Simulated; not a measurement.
# Tb2O4, PBE +U: a self-consistent calculation at fixed positions

Program: an electronic-structure code (development build), plane waves with its own PAW datasets. The cell is a known structure type with other elements put in, at an estimated volume. It was generated, and needn't be a real material.

## Input

Lengths are in Å, energies in eV and positions fractional. Keys for the starting density, mixing and convergence are left out.

```yaml
crystal:
  lattice:
    - [2.52592149, 2.52592149, 0.0]
    - [-2.52592149, 2.52592149, 0.0]
    - [0.0, 0.0, 5.05184298]
  atoms:
    - { symbol: Tb, position: [0.0, 0.0, 0.0], spin: 7.0 }
    - { symbol: Tb, position: [0.5, 0.5, 0.5], spin: -7.0 }
    - { symbol: O, position: [0.5, 0.0, 0.25] }
    - { symbol: O, position: [0.0, 0.5, 0.75] }
    - { symbol: O, position: [0.5, 0.0, 0.75] }
    - { symbol: O, position: [0.0, 0.5, 0.25] }
kpoints:
  mp_grid: { grid: [5, 5, 4], shift: [0.0, 0.0, 0.5] }
magnetization:
  spin_polarized: true
scf:
  occupations: { method: fermi_dirac, width: 0.0137 }
hamiltonian:
  pseudopotentials: { kind: paw }
  xc: pbe
  hubbard:
    projectors: all-electron-ortho-atomic
    sites: [{ species: Tb, l: f, u_eff: 2.03 }]
basis:
  ecutwfc: 420
```

## Result

- Free energy: -22163.1365 eV per cell, -3693.8561 eV per atom (its zero depends on the PAW datasets)
- Energy extrapolated to zero smearing: -22163.1365 eV per cell
- Valence electrons: 62
- k-points at the start of the run: 12
- Spin: collinear
- Total spin moment of the cell: about 0.0 μB

Electrons near each atom are the smooth valence density's integral over a sphere (radii in Å: Tb 1.40, O 0.95). The spheres may overlap, only waves up to 11 Å⁻¹ are summed, and the values aren't ionic charges. The spin moments are the program's own, from other spheres that don't overlap.

| Atom | Electrons | Spin moment, μB |
|---|---|---|
| Tb 1 | 17.24 | 6.33 |
| Tb 2 | 17.24 | -6.33 |
| O 3 | 5.81 | 0.00 |
| O 4 | 5.81 | 0.00 |
| O 5 | 5.81 | 0.00 |
| O 6 | 5.81 | 0.00 |

Long-wave Fourier components of the smooth valence density, as its integral over the cell times exp(-iG·r), in electrons:

| h k l | d, Å | Re | Im |
|---|---|---|---|
| 0 1 1 | 2.917 | 22.4 | 0.00 |
| 0 1 -1 | 2.917 | 22.4 | 0.00 |
| 1 0 1 | 2.917 | 22.4 | 0.00 |
| 1 0 -1 | 2.917 | 22.4 | 0.00 |
| 0 0 2 | 2.526 | 3.59 | 0.00 |
| 1 1 0 | 2.526 | 3.60 | 0.00 |
| 1 -1 0 | 2.526 | 3.60 | 0.00 |
| 0 2 0 | 1.786 | 22.8 | 0.00 |
| 1 1 2 | 1.786 | 22.8 | 0.00 |
| 1 1 -2 | 1.786 | 22.8 | 0.00 |
| 1 -1 2 | 1.786 | 22.8 | 0.00 |
| 1 -1 -2 | 1.786 | 22.8 | 0.00 |
| 2 0 0 | 1.786 | 22.8 | 0.00 |
| 0 1 3 | 1.523 | 9.23 | 0.00 |

This state isn't known to be the ground state. An open f shell has many self-consistent states, and a run often ends in a higher one.
